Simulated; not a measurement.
# Yb4Mg4Pd4, r2SCAN: a self-consistent calculation at fixed positions

Program: an electronic-structure code (development build), plane waves with its own PAW datasets. The cell is strained, with displaced atoms. It was generated, and needn't be a real material.

## Input

Lengths are in Å, energies in eV and positions fractional. Keys for the starting density, mixing and convergence are left out.

```yaml
crystal:
  lattice:
    - [7.238128, 0.01207, 0.02251]
    - [0.007021, 4.269191, 0.020927]
    - [0.026247, 0.041947, 8.467362]
  atoms:
    - { symbol: Yb, position: [0.036198, 0.247845, 0.663027] }
    - { symbol: Yb, position: [0.475226, 0.732302, 0.180045] }
    - { symbol: Yb, position: [0.523111, 0.271949, 0.835445] }
    - { symbol: Yb, position: [0.967971, 0.725687, 0.32587] }
    - { symbol: Mg, position: [0.144523, 0.275401, 0.06268] }
    - { symbol: Mg, position: [0.352383, 0.743104, 0.5618] }
    - { symbol: Mg, position: [0.632695, 0.239261, 0.432847] }
    - { symbol: Mg, position: [0.8743, 0.754496, 0.948127] }
    - { symbol: Pd, position: [0.25958, 0.242484, 0.371284] }
    - { symbol: Pd, position: [0.225109, 0.738302, 0.869528] }
    - { symbol: Pd, position: [0.768407, 0.262836, 0.13845] }
    - { symbol: Pd, position: [0.747249, 0.752458, 0.621858] }
kpoints:
  mp_grid: { grid: [3, 4, 2], shift: [0.0, 0.5, 0.0] }
magnetization:
  spin_polarized: false
scf:
  occupations: { method: fermi_dirac, width: 0.1085 }
  lower_state_search: standard
hamiltonian:
  pseudopotentials: { kind: paw }
  xc: r2scan
basis:
  ecutwfc: 500
```

## Result

- Free energy: -90879.9945 eV per cell, -7573.3329 eV per atom (its zero depends on the PAW datasets)
- Energy extrapolated to zero smearing: -90879.6919 eV per cell
- Valence electrons: 208
- k-points at the start of the run: 12
- Spin: not polarised

Electrons near each atom are the smooth valence density's integral over a sphere (radii in Å: Yb 1.40, Mg 1.40, Pd 1.40). The spheres may overlap, only waves up to 11 Å⁻¹ are summed, and the values aren't ionic charges.

| Atom | Electrons |
|---|---|
| Yb 1 | 22.02 |
| Yb 2 | 22.01 |
| Yb 3 | 21.98 |
| Yb 4 | 22.04 |
| Mg 5 | 9.08 |
| Mg 6 | 9.04 |
| Mg 7 | 9.06 |
| Mg 8 | 9.04 |
| Pd 9 | 17.39 |
| Pd 10 | 17.39 |
| Pd 11 | 17.38 |
| Pd 12 | 17.31 |

Long-wave Fourier components of the smooth valence density, as its integral over the cell times exp(-iG·r), in electrons:

| h k l | d, Å | Re | Im |
|---|---|---|---|
| 0 0 1 | 8.467 | -2.07 | -3.79 |
| 1 0 0 | 7.238 | 3.17 | -1.95 |
| 1 0 1 | 5.519 | -10.7 | 1.11 |
| 1 0 -1 | 5.485 | -18.6 | -1.60 |
| 0 1 0 | 4.269 | -9.75 | 0.00 |
| 0 0 2 | 4.234 | -21.7 | 0.40 |
| 0 1 1 | 3.827 | 8.87 | 2.32 |
| 0 1 -1 | 3.797 | -17.1 | -2.46 |
| 1 1 0 | 3.682 | -1.28 | 2.90 |
| 1 -1 0 | 3.672 | 3.12 | -1.68 |
| 1 0 2 | 3.664 | 27.9 | -4.31 |
| 1 0 -2 | 3.644 | -23.6 | 3.51 |
| 2 0 0 | 3.619 | 10.5 | -0.46 |
| 1 1 1 | 3.391 | 18.7 | 7.07 |

This state isn't known to be the ground state.
